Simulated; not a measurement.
# MoKRb2F6, r2SCAN: a self-consistent calculation at fixed positions

Program: an electronic-structure code (development build), plane waves with its own PAW datasets. The cell matches entry 1527539 of the Crystallography Open Database, at 0.968 times its volume per atom.

## Input

Lengths are in Å, energies in eV and positions fractional. Keys for the starting density, mixing and convergence are left out.

```yaml
crystal:
  lattice:
    - [0.0, 4.40719243, 4.40719243]
    - [4.40719243, 0.0, 4.40719243]
    - [4.40719243, 4.40719243, 0.0]
  atoms:
    - { symbol: Mo, position: [0.0, 0.0, 0.0] }
    - { symbol: K, position: [0.5, 0.5, 0.5] }
    - { symbol: Rb, position: [0.25, 0.25, 0.25] }
    - { symbol: Rb, position: [0.75, 0.75, 0.75] }
    - { symbol: F, position: [0.773, 0.227, 0.227] }
    - { symbol: F, position: [0.227, 0.773, 0.227] }
    - { symbol: F, position: [0.227, 0.773, 0.773] }
    - { symbol: F, position: [0.773, 0.227, 0.773] }
    - { symbol: F, position: [0.227, 0.227, 0.773] }
    - { symbol: F, position: [0.773, 0.773, 0.227] }
kpoints:
  mp_grid: { grid: [4, 4, 4], shift: [0.0, 0.0, 0.0] }
magnetization:
  spin_polarized: false
scf:
  occupations: { method: fermi_dirac }
  lower_state_search: "off"
hamiltonian:
  pseudopotentials: { kind: paw }
  xc: r2scan
basis:
  ecutwfc: 500
```

## Result

- Free energy: -17934.1290 eV per cell, -1793.4129 eV per atom (its zero depends on the PAW datasets)
- Energy extrapolated to zero smearing: -17933.9274 eV per cell
- Valence electrons: 83
- k-points at the start of the run: 8
- Spin: not polarised

Electrons near each atom are the smooth valence density's integral over a sphere (radii in Å: Mo 1.40, K 1.40, Rb 1.40, F 0.96). The spheres may overlap, only waves up to 11 Å⁻¹ are summed, and the values aren't ionic charges.

| Atom | Electrons |
|---|---|
| Mo 1 | 13.12 |
| K 2 | 8.01 |
| Rb 3 | 7.45 |
| Rb 4 | 7.45 |
| F 5 | 6.77 |
| F 6 | 6.77 |
| F 7 | 6.77 |
| F 8 | 6.77 |
| F 9 | 6.77 |
| F 10 | 6.77 |

Long-wave Fourier components of the smooth valence density, as its integral over the cell times exp(-iG·r), in electrons:

| h k l | d, Å | Re | Im |
|---|---|---|---|
| 0 1 0 | 5.089 | 9.49 | 0.00 |
| 1 0 0 | 5.089 | 9.49 | 0.00 |
| 1 1 1 | 5.089 | 9.49 | 0.00 |
| 0 0 1 | 5.089 | 9.49 | 0.00 |
| 0 1 1 | 4.407 | 18.1 | 0.00 |
| 1 0 1 | 4.407 | 18.1 | 0.00 |
| 1 1 0 | 4.407 | 18.1 | 0.00 |
| 0 1 -1 | 3.116 | 11.6 | 0.00 |
| 1 0 -1 | 3.116 | 11.6 | 0.00 |
| 1 1 2 | 3.116 | 11.6 | 0.00 |
| 1 2 1 | 3.116 | 11.6 | 0.00 |
| 1 -1 0 | 3.116 | 11.6 | 0.00 |
| 2 1 1 | 3.116 | 11.6 | 0.00 |
| 0 2 1 | 2.658 | 0.88 | 0.00 |

This state isn't known to be the ground state.
